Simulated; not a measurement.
# Br2FOSc2, r2SCAN: a self-consistent calculation at fixed positions

Program: an electronic-structure code (development build), plane waves with its own PAW datasets. The cell is a crystal's, with a point defect. It was generated, and needn't be a real material.

## Input

Lengths are in Å, energies in eV and positions fractional. Keys for the starting density, mixing and convergence are left out.

```yaml
crystal:
  lattice:
    - [3.484531, -0.007749, 0.025613]
    - [-0.00863, 4.013881, 0.011617]
    - [0.06276, 0.02556, 8.96049]
  atoms:
    - { symbol: Br, position: [0.245621, 0.244301, 0.146738] }
    - { symbol: Br, position: [0.780118, 0.756252, 0.834951] }
    - { symbol: F, position: [0.771865, 0.747691, 0.46609] }
    - { symbol: O, position: [0.279915, 0.239008, 0.524107] }
    - { symbol: Sc, position: [0.75242, 0.22815, 0.379847] }
    - { symbol: Sc, position: [0.236439, 0.774235, 0.610181] }
kpoints:
  mp_grid: { grid: [5, 5, 2], shift: [0.5, 0.0, 0.5] }
magnetization:
  spin_polarized: false
scf:
  occupations: { method: fermi_dirac, width: 0.0726 }
  lower_state_search: "off"
hamiltonian:
  pseudopotentials: { kind: paw }
  xc: r2scan
total_charge: 1
basis:
  ecutwfc: 500
```

## Result

- Free energy: -11263.3325 eV per cell, -1877.2221 eV per atom (its zero depends on the PAW datasets)
- Energy extrapolated to zero smearing: -11263.3325 eV per cell
- Valence electrons: 48
- k-points at the start of the run: 25
- Spin: not polarised

Electrons near each atom are the smooth valence density's integral over a sphere (radii in Å: Br 1.40, F 0.96, O 0.95, Sc 1.40). The spheres may overlap, only waves up to 11 Å⁻¹ are summed, and the values aren't ionic charges.

| Atom | Electrons |
|---|---|
| Br 1 | 5.99 |
| Br 2 | 6.02 |
| F 3 | 6.80 |
| O 4 | 5.74 |
| Sc 5 | 9.53 |
| Sc 6 | 9.62 |

Long-wave Fourier components of the smooth valence density, as its integral over the cell times exp(-iG·r), in electrons:

| h k l | d, Å | Re | Im |
|---|---|---|---|
| 0 0 1 | 8.960 | -20.2 | -0.58 |
| 0 0 2 | 4.480 | 9.05 | 0.61 |
| 0 1 0 | 4.014 | 2.81 | 0.77 |
| 0 1 1 | 3.671 | -15.6 | -1.30 |
| 0 1 -1 | 3.655 | 12.1 | -1.52 |
| 1 0 0 | 3.484 | 1.38 | 0.80 |
| 1 0 1 | 3.263 | 5.08 | -0.41 |
| 1 0 -1 | 3.232 | -5.14 | -1.34 |
| 0 1 2 | 2.998 | 3.99 | 0.60 |
| 0 0 3 | 2.987 | -7.12 | -1.55 |
| 0 1 -2 | 2.981 | -3.20 | 1.00 |
| 1 0 2 | 2.770 | -19.5 | -0.07 |
| 1 0 -2 | 2.731 | 18.5 | -0.97 |
| 1 -1 0 | 2.637 | 2.36 | -2.67 |

This state isn't known to be the ground state.
